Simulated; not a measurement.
# Cd2CaSb2, PBE0: a self-consistent calculation at fixed positions

Program: an electronic-structure code (development build), plane waves with its own PAW datasets. The cell is a known structure type with other elements put in, at an estimated volume. It was generated, and needn't be a real material.

## Input

Lengths are in Å, energies in eV and positions fractional. Keys for the starting density, mixing and convergence are left out.

```yaml
crystal:
  lattice:
    - [4.730611, 0.0, 0.0]
    - [-2.365305, 4.09683, 0.0]
    - [0.0, 0.0, 7.95075]
  atoms:
    - { symbol: Cd, position: [0.3333, 0.6667, 0.6307] }
    - { symbol: Cd, position: [0.6667, 0.3333, 0.3693] }
    - { symbol: Ca, position: [0.0, 0.0, 0.0] }
    - { symbol: Sb, position: [0.3333, 0.6667, 0.2571] }
    - { symbol: Sb, position: [0.6667, 0.3333, 0.7429] }
kpoints:
  mp_grid: { grid: [3, 3, 1], shift: [0, 0, 0] }
magnetization:
  spin_polarized: false
scf:
  occupations: { method: fermi_dirac, width: 0.0123 }
hamiltonian:
  pseudopotentials: { kind: paw }
  xc: pbe0
basis:
  ecutwfc: 420
```

## Result

The hybrid ran on the mesh above. Its free energy and density were then corrected to a 5×5×3 mesh, by adding the change that a PBE run showed between the two meshes.

- Free energy: -31311.4125 eV per cell, -6262.2825 eV per atom (its zero depends on the PAW datasets)
- Valence electrons: 80
- k-points at the start of the run: 4
- Spin: not polarised

Electrons near each atom are the smooth valence density's integral over a sphere (radii in Å: Cd 1.40, Ca 1.40, Sb 1.40). The spheres may overlap, only waves up to 11 Å⁻¹ are summed, and the values aren't ionic charges.

| Atom | Electrons |
|---|---|
| Cd 1 | 18.67 |
| Cd 2 | 18.67 |
| Ca 3 | 8.24 |
| Sb 4 | 13.22 |
| Sb 5 | 13.22 |

Long-wave Fourier components of the smooth valence density, as its integral over the cell times exp(-iG·r), in electrons:

| h k l | d, Å | Re | Im |
|---|---|---|---|
| 0 0 1 | 7.951 | -17.9 | 0.00 |
| 0 1 0 | 4.097 | -20.1 | 0.00 |
| 1 0 0 | 4.097 | -20.1 | 0.00 |
| 1 -1 0 | 4.097 | -20.2 | 0.00 |
| 0 0 2 | 3.975 | -17.2 | 0.00 |
| 0 1 1 | 3.642 | 15.8 | 0.00 |
| 0 1 -1 | 3.642 | 18.2 | 0.00 |
| 1 0 1 | 3.642 | 18.2 | 0.00 |
| 1 0 -1 | 3.642 | 15.8 | 0.00 |
| 1 -1 1 | 3.642 | 15.8 | 0.00 |
| 1 -1 -1 | 3.642 | 18.2 | 0.00 |
| 0 1 2 | 2.853 | 35.8 | 0.00 |
| 0 1 -2 | 2.853 | -6.42 | 0.00 |
| 1 0 2 | 2.853 | -6.42 | 0.00 |

This state isn't known to be the ground state.
